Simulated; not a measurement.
# I2F2Zn2Sb2, r2SCAN: a self-consistent calculation at fixed positions

Program: an electronic-structure code (development build), plane waves with its own PAW datasets. The cell is a known structure type with other elements put in, at an estimated volume. It was generated, and needn't be a real material.

## Input

Lengths are in Å, energies in eV and positions fractional. Keys for the starting density, mixing and convergence are left out.

```yaml
crystal:
  lattice:
    - [4.599046, 0.0, 0.0]
    - [0.0, 4.599046, 0.0]
    - [0.0, 0.0, 10.132968]
  atoms:
    - { symbol: I, position: [0.75, 0.75, 0.35079] }
    - { symbol: I, position: [0.25, 0.25, 0.64921] }
    - { symbol: F, position: [0.25, 0.75, 0.5] }
    - { symbol: F, position: [0.75, 0.25, 0.5] }
    - { symbol: Zn, position: [0.25, 0.75, 0.0] }
    - { symbol: Zn, position: [0.75, 0.25, 0.0] }
    - { symbol: Sb, position: [0.25, 0.25, 0.16604] }
    - { symbol: Sb, position: [0.75, 0.75, 0.83396] }
kpoints:
  mp_grid: { grid: [4, 4, 2], shift: [0.0, 0.0, 0.5] }
magnetization:
  spin_polarized: false
scf:
  occupations: { method: fermi_dirac, width: 0.0609 }
  lower_state_search: "off"
hamiltonian:
  pseudopotentials: { kind: paw }
  xc: r2scan
basis:
  ecutwfc: 500
```

## Result

- Free energy: -36318.9019 eV per cell, -4539.8627 eV per atom (its zero depends on the PAW datasets)
- Energy extrapolated to zero smearing: -36318.8459 eV per cell
- Valence electrons: 102
- k-points at the start of the run: 6
- Spin: not polarised

Electrons near each atom are the smooth valence density's integral over a sphere (radii in Å: I 1.40, F 0.96, Zn 1.40, Sb 1.40). The spheres may overlap, only waves up to 11 Å⁻¹ are summed, and the values aren't ionic charges.

| Atom | Electrons |
|---|---|
| I 1 | 14.77 |
| I 2 | 14.77 |
| F 3 | 6.57 |
| F 4 | 6.57 |
| Zn 5 | 11.02 |
| Zn 6 | 11.02 |
| Sb 7 | 12.88 |
| Sb 8 | 12.88 |

Long-wave Fourier components of the smooth valence density, as its integral over the cell times exp(-iG·r), in electrons:

| h k l | d, Å | Re | Im |
|---|---|---|---|
| 0 0 1 | 10.133 | 4.33 | 0.00 |
| 0 0 2 | 5.066 | 13.6 | 0.00 |
| 0 1 1 | 4.188 | 1.34 | 0.00 |
| 0 1 -1 | 4.188 | -1.34 | 0.00 |
| 1 0 1 | 4.188 | 1.34 | 0.00 |
| 1 0 -1 | 4.188 | -1.34 | 0.00 |
| 0 1 2 | 3.405 | -37.9 | 0.00 |
| 0 1 -2 | 3.405 | 37.9 | 0.00 |
| 1 0 2 | 3.405 | -37.9 | 0.00 |
| 1 0 -2 | 3.405 | 37.9 | 0.00 |
| 0 0 3 | 3.378 | 7.75 | 0.00 |
| 1 1 0 | 3.252 | -11.2 | 0.00 |
| 1 -1 0 | 3.252 | 11.2 | 0.00 |
| 1 1 1 | 3.096 | 8.87 | 0.00 |

This state isn't known to be the ground state.
